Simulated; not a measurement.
# Sb4Ag4Mg4, a composed functional: a self-consistent calculation at fixed positions

Program: an electronic-structure code (development build), plane waves with its own PAW datasets. The cell is a slab in vacuum. It was generated, and needn't be a real material.

## Input

Lengths are in Å, energies in eV and positions fractional. Keys for the starting density, mixing and convergence are left out.

```yaml
crystal:
  lattice:
    - [4.396269, 0.0, 0.0]
    - [0.290721, -4.307838, 0.0]
    - [0.0, 0.0, 21.293436]
  atoms:
    - { symbol: Sb, position: [0.229134, 0.201547, 0.186235] }
    - { symbol: Sb, position: [0.262756, 0.118958, 0.495293] }
    - { symbol: Sb, position: [0.702955, 0.749795, 0.042166] }
    - { symbol: Sb, position: [0.798266, 0.694357, 0.35314] }
    - { symbol: Ag, position: [0.272388, 0.660106, 0.25916] }
    - { symbol: Ag, position: [0.281269, 0.601928, 0.578561] }
    - { symbol: Ag, position: [0.741827, 0.169557, 0.261149] }
    - { symbol: Ag, position: [0.724116, 0.153241, 0.581588] }
    - { symbol: Mg, position: [0.261393, 0.224173, 0.058974] }
    - { symbol: Mg, position: [0.256377, 0.146747, 0.380753] }
    - { symbol: Mg, position: [0.725919, 0.717446, 0.163363] }
    - { symbol: Mg, position: [0.781237, 0.632737, 0.477671] }
kpoints:
  mp_grid: { grid: [4, 4, 1], shift: [0.5, 0.5, 0.0] }
magnetization:
  spin_polarized: false
scf:
  occupations: { method: gaussian, width: 0.0259 }
  lower_state_search: "off"
hamiltonian:
  pseudopotentials: { kind: paw }
  xc: { exchange: { rpbe: 0.11, slater: 0.89 }, correlation: lda }
basis:
  ecutwfc: 420
```

## Result

- Free energy: -62977.4805 eV per cell, -5248.1234 eV per atom (its zero depends on the PAW datasets)
- Energy extrapolated to zero smearing: -62977.4798 eV per cell
- Valence electrons: 176
- k-points at the start of the run: 8
- Spin: not polarised

Electrons near each atom are the smooth valence density's integral over a sphere (radii in Å: Sb 1.40, Ag 1.40, Mg 1.40). The spheres may overlap, only waves up to 11 Å⁻¹ are summed, and the values aren't ionic charges.

| Atom | Electrons |
|---|---|
| Sb 1 | 13.38 |
| Sb 2 | 13.33 |
| Sb 3 | 13.19 |
| Sb 4 | 13.24 |
| Ag 5 | 18.23 |
| Ag 6 | 18.03 |
| Ag 7 | 18.20 |
| Ag 8 | 18.01 |
| Mg 9 | 8.84 |
| Mg 10 | 8.99 |
| Mg 11 | 9.01 |
| Mg 12 | 8.92 |

Long-wave Fourier components of the smooth valence density, as the integral over the cell of the density times exp(-iG·r), in electrons:

| h k l | d, Å | Re | Im |
|---|---|---|---|
| 0 0 1 | 21.293 | -41.7 | -69.3 |
| 0 0 2 | 10.647 | 8.59 | -31.9 |
| 0 0 3 | 7.098 | -7.21 | 38.8 |
| 0 0 4 | 5.323 | 19.8 | -37.2 |
| 1 0 0 | 4.386 | -8.44 | -0.69 |
| 0 1 0 | 4.308 | 2.57 | -0.76 |
| 1 0 1 | 4.296 | -1.16 | 3.85 |
| 1 0 -1 | 4.296 | -1.47 | 7.06 |
| 0 0 5 | 4.259 | 19.5 | -8.74 |
| 0 1 1 | 4.222 | 3.74 | 3.90 |
| 0 1 -1 | 4.222 | -2.29 | 9.27 |
| 1 0 2 | 4.056 | -8.51 | 9.40 |
| 1 0 -2 | 4.056 | 0.57 | -9.60 |
| 0 1 2 | 3.993 | -5.49 | 2.60 |

This state isn't known to be the ground state.
